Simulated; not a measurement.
# PdTl, r2SCAN: a self-consistent calculation at fixed positions

Program: an electronic-structure code (development build), plane waves with its own PAW datasets. The cell is a known structure type with other elements put in, then strained and with its atoms displaced. It was generated, and needn't be a real material.

## Input

Lengths are in Å, energies in eV and positions fractional. Keys for the starting density, mixing and convergence are left out.

```yaml
crystal:
  lattice:
    - [3.521339, -0.025251, -0.019805]
    - [-0.025251, 3.533264, 0.040751]
    - [-0.019805, 0.040751, 3.638759]
  atoms:
    - { symbol: Pd, position: [0.088499, 0.994716, 0.984603] }
    - { symbol: Tl, position: [0.542385, 0.579247, 0.439195] }
kpoints:
  mp_grid: { grid: [5, 5, 5], shift: [0.5, 0.5, 0.5] }
magnetization:
  spin_polarized: false
scf:
  occupations: { method: fermi_dirac }
  lower_state_search: "off"
hamiltonian:
  pseudopotentials: { kind: paw }
  xc: r2scan
basis:
  ecutwfc: 500
```

## Result

- Free energy: -18444.3068 eV per cell, -9222.1534 eV per atom (its zero depends on the PAW datasets)
- Energy extrapolated to zero smearing: -18444.2886 eV per cell
- Valence electrons: 31
- k-points at the start of the run: 63
- Spin: not polarised

Electrons near each atom are the smooth valence density's integral over a sphere (radii in Å: Pd 1.40, Tl 1.40). The spheres may overlap, only waves up to 11 Å⁻¹ are summed, and the values aren't ionic charges.

| Atom | Electrons |
|---|---|
| Pd 1 | 17.13 |
| Tl 2 | 11.27 |

Long-wave Fourier components of the smooth valence density, as its integral over the cell times exp(-iG·r), in electrons:

| h k l | d, Å | Re | Im |
|---|---|---|---|
| 0 0 1 | 3.638 | 5.60 | -1.81 |
| 0 1 0 | 3.532 | 5.99 | 4.32 |
| 1 0 0 | 3.521 | 3.33 | -4.80 |
| 0 1 1 | 2.563 | 15.7 | 0.66 |
| 1 0 -1 | 2.544 | 12.5 | -9.52 |
| 1 0 1 | 2.516 | 14.4 | -3.79 |
| 1 -1 0 | 2.511 | 13.7 | -4.28 |
| 0 1 -1 | 2.506 | 13.4 | -4.86 |
| 1 1 0 | 2.476 | 12.4 | -8.65 |
| 1 -1 -1 | 2.090 | 2.03 | -4.42 |
| 1 1 1 | 2.055 | 3.33 | -1.71 |
| 1 -1 1 | 2.044 | 3.52 | -5.96 |
| 1 1 -1 | 2.039 | 4.62 | -0.83 |
| 0 0 2 | 1.819 | 8.54 | 3.40 |

This state isn't known to be the ground state.
